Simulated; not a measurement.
# Au3In3La3, a composed functional: a self-consistent calculation at fixed positions

Program: an electronic-structure code (development build), plane waves with its own PAW datasets. The cell is disordered. It was generated, and needn't be a real material.

## Input

Lengths are in Å, energies in eV and positions fractional. Keys for the starting density, mixing and convergence are left out.

```yaml
crystal:
  lattice:
    - [6.809901, 0.567571, -0.293951]
    - [0.67649, 5.832109, 0.124102]
    - [0.670362, 0.155373, 6.150293]
  atoms:
    - { symbol: Au, position: [0.636744, 0.546102, 0.496017] }
    - { symbol: In, position: [0.028938, 0.520875, 0.369516] }
    - { symbol: In, position: [0.953059, 0.955273, 0.878273] }
    - { symbol: In, position: [0.553201, 0.93573, 0.728343] }
    - { symbol: Au, position: [0.197354, 0.227907, 0.686626] }
    - { symbol: Au, position: [0.406929, 0.300315, 0.017492] }
    - { symbol: La, position: [0.343544, 0.805916, 0.166905] }
    - { symbol: La, position: [0.802313, 0.486646, 0.952133] }
    - { symbol: La, position: [0.865698, 0.057081, 0.375374] }
kpoints:
  mp_grid: { grid: [3, 3, 3], shift: [0.0, 0.5, 0.0] }
magnetization:
  spin_polarized: false
scf:
  occupations: { method: fermi_dirac, width: 0.148 }
  lower_state_search: "off"
hamiltonian:
  pseudopotentials: { kind: paw }
  xc: { exchange: rpbe, correlation: none }
basis:
  ecutwfc: 420
```

## Result

- Free energy: -74221.7886 eV per cell, -8246.8654 eV per atom (its zero depends on the PAW datasets)
- Energy extrapolated to zero smearing: -74221.5370 eV per cell
- Valence electrons: 129
- k-points at the start of the run: 14
- Spin: not polarised

Electrons near each atom are the smooth valence density's integral over a sphere (radii in Å: Au 1.40, In 1.40, La 1.40). The spheres may overlap, only waves up to 11 Å⁻¹ are summed, and the values aren't ionic charges.

| Atom | Electrons |
|---|---|
| Au 1 | 17.91 |
| In 2 | 11.66 |
| In 3 | 11.66 |
| In 4 | 11.67 |
| Au 5 | 17.93 |
| Au 6 | 17.88 |
| La 7 | 8.28 |
| La 8 | 8.32 |
| La 9 | 8.33 |

Long-wave Fourier components of the smooth valence density, as its integral over the cell times exp(-iG·r), in electrons:

| h k l | d, Å | Re | Im |
|---|---|---|---|
| 1 0 0 | 6.696 | -4.70 | -0.20 |
| 0 0 1 | 6.168 | -1.49 | 13.3 |
| 0 1 0 | 5.752 | -6.73 | -14.5 |
| 1 1 0 | 4.851 | -14.3 | -7.39 |
| 1 0 1 | 4.671 | -3.34 | -14.9 |
| 1 0 -1 | 4.413 | -8.85 | -8.53 |
| 0 1 1 | 4.307 | 22.8 | 9.26 |
| 0 1 -1 | 4.113 | 0.88 | -24.7 |
| 1 -1 0 | 3.998 | 24.6 | -5.55 |
| 1 1 1 | 3.971 | 10.8 | 5.29 |
| 1 1 -1 | 3.672 | -0.92 | 35.5 |
| 1 -1 1 | 3.358 | -1.94 | 8.52 |
| 1 -1 -1 | 3.352 | 4.88 | -27.7 |
| 2 0 0 | 3.348 | 8.21 | -0.33 |

This state isn't known to be the ground state.
